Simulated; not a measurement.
# FeCo, PBE: a self-consistent calculation at fixed positions

Program: an electronic-structure code (development build), plane waves with its own PAW datasets. The cell is a known structure type with other elements put in, at an estimated volume. It was generated, and needn't be a real material.

## Input

Lengths are in Å, energies in eV and positions fractional. Keys for the starting density, mixing and convergence are left out.

```yaml
crystal:
  lattice:
    - [2.51704477, 0.0, 0.0]
    - [0.0, 2.51704477, 0.0]
    - [0.0, 0.0, 3.55963885]
  atoms:
    - { symbol: Fe, position: [0.0, 0.0, 0.0], spin: 3.64, spin_axis: [0.962, 0.27256, 0.01615] }
    - { symbol: Co, position: [0.5, 0.5, 0.5], spin: 2.73, spin_axis: [0.70979, -0.65546, -0.25802] }
kpoints:
  mp_grid: { grid: [7, 7, 5], shift: [0.0, 0.0, 0.5] }
magnetization:
  noncollinear: true
  spin_orbit: false
scf:
  occupations: { method: gaussian, width: 0.2232 }
hamiltonian:
  pseudopotentials: { kind: paw }
  xc: pbe
basis:
  ecutwfc: 420
```

## Result

The moments were held by a constraint that the input above leaves out: spin_locking {"lock_directions": true}.

- Free energy: -9606.4720 eV per cell, -4803.2360 eV per atom (its zero depends on the PAW datasets)
- Energy extrapolated to zero smearing: -9606.4281 eV per cell
- Valence electrons: 33
- k-points at the start of the run: 30
- Spin: spinor wavefunctions
- Total spin moment of the cell: about (3.1, -0.2, -0.3) μB

Electrons near each atom are the smooth valence density's integral over a sphere (radii in Å: Fe 1.40, Co 1.39). The spheres may overlap, only waves up to 11 Å⁻¹ are summed, and the values aren't ionic charges. The spin moments are the program's own, under a smooth weight round each atom that overlaps its neighbours', so an atom can show some of a neighbour's spin and they needn't add up to the total.

| Atom | Electrons | Spin moment (x, y, z), μB |
|---|---|---|
| Fe 1 | 16.00 | 2.15, 0.60, 0.03 |
| Co 2 | 17.01 | 0.97, -0.85, -0.34 |

Long-wave Fourier components of the smooth valence density, as its integral over the cell times exp(-iG·r), in electrons:

| h k l | d, Å | Re | Im |
|---|---|---|---|
| 0 0 1 | 3.560 | -1.13 | 0.00 |
| 0 1 0 | 2.517 | -1.18 | 0.00 |
| 1 0 0 | 2.517 | -1.18 | 0.00 |
| 0 1 1 | 2.055 | 18.3 | 0.00 |
| 0 1 -1 | 2.055 | 18.3 | 0.00 |
| 1 0 1 | 2.055 | 18.3 | 0.00 |
| 1 0 -1 | 2.055 | 18.3 | 0.00 |
| 1 1 0 | 1.780 | 15.9 | 0.00 |
| 1 -1 0 | 1.780 | 15.9 | 0.00 |
| 0 0 2 | 1.780 | 15.9 | 0.00 |
| 1 1 1 | 1.592 | -1.15 | 0.00 |
| 1 1 -1 | 1.592 | -1.15 | 0.00 |
| 1 -1 1 | 1.592 | -1.15 | 0.00 |
| 1 -1 -1 | 1.592 | -1.15 | 0.00 |
